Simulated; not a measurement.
# K2Sb2Mn2, PBE: a self-consistent calculation at fixed positions

Program: an electronic-structure code (development build), plane waves with its own PAW datasets. The cell is strained, with displaced atoms. It was generated, and needn't be a real material.

## Input

Lengths are in Å, energies in eV and positions fractional. Keys for the starting density, mixing and convergence are left out.

```yaml
crystal:
  lattice:
    - [4.799582, -0.01208, 0.073802]
    - [-0.01208, 4.518033, -0.03408]
    - [0.129476, -0.05979, 8.227374]
  atoms:
    - { symbol: K, position: [0.013067, 0.484936, 0.671441] }
    - { symbol: K, position: [0.517516, 0.990104, 0.337648] }
    - { symbol: Sb, position: [0.96953, 0.462998, 0.198091] }
    - { symbol: Sb, position: [0.500144, 0.991091, 0.793359] }
    - { symbol: Mn, position: [0.003603, 0.998587, 0.994261] }
    - { symbol: Mn, position: [0.506638, 0.499595, 0.998162] }
kpoints:
  mp_grid: { grid: [4, 4, 3], shift: [0.5, 0.0, 0.0] }
magnetization:
  spin_polarized: false
scf:
  occupations: { method: fermi_dirac }
  lower_state_search: "off"
hamiltonian:
  pseudopotentials: { kind: paw }
  xc: pbe
basis:
  ecutwfc: 420
```

## Result

- Free energy: -23839.9152 eV per cell, -3973.3192 eV per atom (its zero depends on the PAW datasets)
- Energy extrapolated to zero smearing: -23839.7201 eV per cell
- Valence electrons: 78
- k-points at the start of the run: 24
- Spin: not polarised

Electrons near each atom are the smooth valence density's integral over a sphere (radii in Å: K 1.40, Sb 1.40, Mn 1.40). The spheres may overlap, only waves up to 11 Å⁻¹ are summed, and the values aren't ionic charges.

| Atom | Electrons |
|---|---|
| K 1 | 7.86 |
| K 2 | 7.86 |
| Sb 3 | 13.13 |
| Sb 4 | 13.12 |
| Mn 5 | 14.06 |
| Mn 6 | 14.04 |

Long-wave Fourier components of the smooth valence density, as its integral over the cell times exp(-iG·r), in electrons:

| h k l | d, Å | Re | Im |
|---|---|---|---|
| 0 0 1 | 8.224 | 28.6 | 1.13 |
| 1 0 0 | 4.798 | -0.19 | 2.74 |
| 0 1 0 | 4.518 | 0.31 | -2.17 |
| 1 0 1 | 4.201 | 3.90 | -9.10 |
| 0 0 2 | 4.112 | -0.58 | 0.52 |
| 1 0 -1 | 4.089 | -2.22 | 10.5 |
| 0 1 -1 | 3.984 | 1.32 | -10.5 |
| 0 1 1 | 3.935 | -2.88 | 9.46 |
| 1 -1 0 | 3.297 | -8.05 | 2.00 |
| 1 1 0 | 3.281 | -7.30 | -4.88 |
| 1 0 2 | 3.171 | 0.35 | -20.1 |
| 1 -1 1 | 3.095 | 20.7 | -1.21 |
| 1 0 -2 | 3.075 | -0.05 | 17.2 |
| 0 1 -2 | 3.063 | 1.98 | -17.8 |

This state isn't known to be the ground state.
